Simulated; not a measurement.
# S8Lu4Cd2, a composed functional: a self-consistent calculation at fixed positions

Program: an electronic-structure code (development build), plane waves with its own PAW datasets. The cell matches entry 1537166 of the Crystallography Open Database, at 0.995 times its volume per atom.

## Input

Lengths are in Å, energies in eV and positions fractional. Keys for the starting density, mixing and convergence are left out.

```yaml
crystal:
  lattice:
    - [0.0, 5.463751, 5.463751]
    - [5.463751, 0.0, 5.463751]
    - [5.463751, 5.463751, 0.0]
  atoms:
    - { symbol: S, position: [0.378, 0.378, 0.378] }
    - { symbol: S, position: [0.384, 0.872, 0.872] }
    - { symbol: S, position: [0.378, 0.378, 0.866] }
    - { symbol: S, position: [0.872, 0.384, 0.872] }
    - { symbol: S, position: [0.866, 0.378, 0.378] }
    - { symbol: S, position: [0.872, 0.872, 0.872] }
    - { symbol: S, position: [0.378, 0.866, 0.378] }
    - { symbol: S, position: [0.872, 0.872, 0.384] }
    - { symbol: Lu, position: [0.625, 0.625, 0.625] }
    - { symbol: Lu, position: [0.125, 0.625, 0.625] }
    - { symbol: Lu, position: [0.625, 0.625, 0.125] }
    - { symbol: Lu, position: [0.625, 0.125, 0.625] }
    - { symbol: Cd, position: [0.0, 0.0, 0.0] }
    - { symbol: Cd, position: [0.25, 0.25, 0.25] }
kpoints:
  mp_grid: { grid: [3, 3, 3], shift: [0.0, 0.0, 0.0] }
magnetization:
  spin_polarized: false
scf:
  occupations: { method: fermi_dirac }
  lower_state_search: "off"
hamiltonian:
  pseudopotentials: { kind: paw }
  xc: { exchange: r2scan, correlation: pbe }
basis:
  ecutwfc: 500
```

## Result

- Free energy: -82776.2351 eV per cell, -5912.5882 eV per atom (its zero depends on the PAW datasets)
- Energy extrapolated to zero smearing: -82776.2351 eV per cell
- Valence electrons: 188
- k-points at the start of the run: 4
- Spin: not polarised

Electrons near each atom are the smooth valence density's integral over a sphere (radii in Å: S 1.32, Lu 1.40, Cd 1.40). The spheres may overlap, only waves up to 11 Å⁻¹ are summed, and the values aren't ionic charges.

| Atom | Electrons |
|---|---|
| S 1 | 5.52 |
| S 2 | 5.52 |
| S 3 | 5.52 |
| S 4 | 5.52 |
| S 5 | 5.52 |
| S 6 | 5.52 |
| S 7 | 5.52 |
| S 8 | 5.52 |
| Lu 9 | 22.81 |
| Lu 10 | 22.81 |
| Lu 11 | 22.81 |
| Lu 12 | 22.81 |
| Cd 13 | 18.88 |
| Cd 14 | 18.88 |

Long-wave Fourier components of the smooth valence density, as its integral over the cell times exp(-iG·r), in electrons:

| h k l | d, Å | Re | Im |
|---|---|---|---|
| 0 0 1 | 6.309 | -14.5 | 14.5 |
| 0 1 0 | 6.309 | -14.5 | 14.5 |
| 1 0 0 | 6.309 | -14.5 | 14.5 |
| 1 1 1 | 6.309 | -14.5 | -14.5 |
| 0 1 -1 | 3.864 | 30.7 | 0.00 |
| 1 0 -1 | 3.864 | 30.7 | 0.00 |
| 1 1 2 | 3.864 | 30.7 | 0.00 |
| 1 2 1 | 3.864 | 30.7 | 0.00 |
| 1 -1 0 | 3.864 | 30.7 | 0.00 |
| 2 1 1 | 3.864 | 30.7 | 0.00 |
| 0 1 2 | 3.295 | 39.6 | 39.6 |
| 0 2 1 | 3.295 | 39.6 | 39.6 |
| 1 0 2 | 3.295 | 39.6 | 39.6 |
| 1 1 -1 | 3.295 | 39.6 | -39.6 |

This state isn't known to be the ground state.
